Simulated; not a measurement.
# NSiC, a composed functional: a self-consistent calculation at fixed positions

Program: an electronic-structure code (development build), plane waves with its own PAW datasets. The cell is strained, with displaced atoms. It was generated, and needn't be a real material.

## Input

Lengths are in Å, energies in eV and positions fractional. Keys for the starting density, mixing and convergence are left out.

```yaml
crystal:
  lattice:
    - [0.004799, 2.17582, 2.173778]
    - [2.160506, 0.006421, 2.172155]
    - [2.16975, 2.183441, -0.002822]
  atoms:
    - { symbol: "N", position: [0.247947, 0.267334, 0.237002] }
    - { symbol: Si, position: [0.983582, 0.989079, 0.036934] }
    - { symbol: C, position: [0.761598, 0.741856, 0.765281] }
kpoints:
  mp_grid: { grid: [4, 4, 4], shift: [0, 0, 0] }
magnetization:
  spin_polarized: false
scf:
  occupations: { method: fermi_dirac }
hamiltonian:
  pseudopotentials: { kind: paw }
  xc:
    exchange: hjs_pbesol
    correlation: pbesol
    exx: { coeff: 0.261, omega: 0.273 }
basis:
  ecutwfc: 420
```

## Result

The hybrid ran on the mesh above. Its free energy and density were then corrected to a 7×7×7 mesh, by adding the change that a PBEsol run showed between the two meshes.

- Free energy: -1247.7520 eV per cell, -415.9173 eV per atom (its zero depends on the PAW datasets)
- Valence electrons: 13
- k-points at the start of the run: 36
- Spin: not polarised

Electrons near each atom are the smooth valence density's integral over a sphere (radii in Å: N 1.02, Si 1.40, C 1.06). The spheres may overlap, only waves up to 11 Å⁻¹ are summed, and the values aren't ionic charges.

| Atom | Electrons |
|---|---|
| N 1 | 5.17 |
| Si 2 | 6.28 |
| C 3 | 4.27 |

Long-wave Fourier components of the smooth valence density, as its integral over the cell times exp(-iG·r), in electrons:

| h k l | d, Å | Re | Im |
|---|---|---|---|
| 0 0 1 | 2.515 | 0.99 | -1.05 |
| 1 1 1 | 2.510 | 0.42 | 0.87 |
| 1 0 0 | 2.503 | 0.78 | -0.80 |
| 0 1 0 | 2.500 | 0.19 | -0.82 |
| 1 0 1 | 2.176 | -3.70 | 0.00 |
| 1 1 0 | 2.174 | -3.71 | 0.34 |
| 0 1 1 | 2.163 | -3.71 | 0.08 |
| 1 1 2 | 1.539 | 1.50 | 0.01 |
| 0 1 -1 | 1.539 | 1.45 | -0.20 |
| 2 1 1 | 1.538 | 1.52 | -0.11 |
| 1 0 -1 | 1.535 | 1.58 | -0.12 |
| 1 2 1 | 1.532 | 1.40 | -0.17 |
| 1 -1 0 | 1.529 | 1.46 | 0.06 |
| 1 0 2 | 1.314 | -0.42 | 0.59 |

This state isn't known to be the ground state.
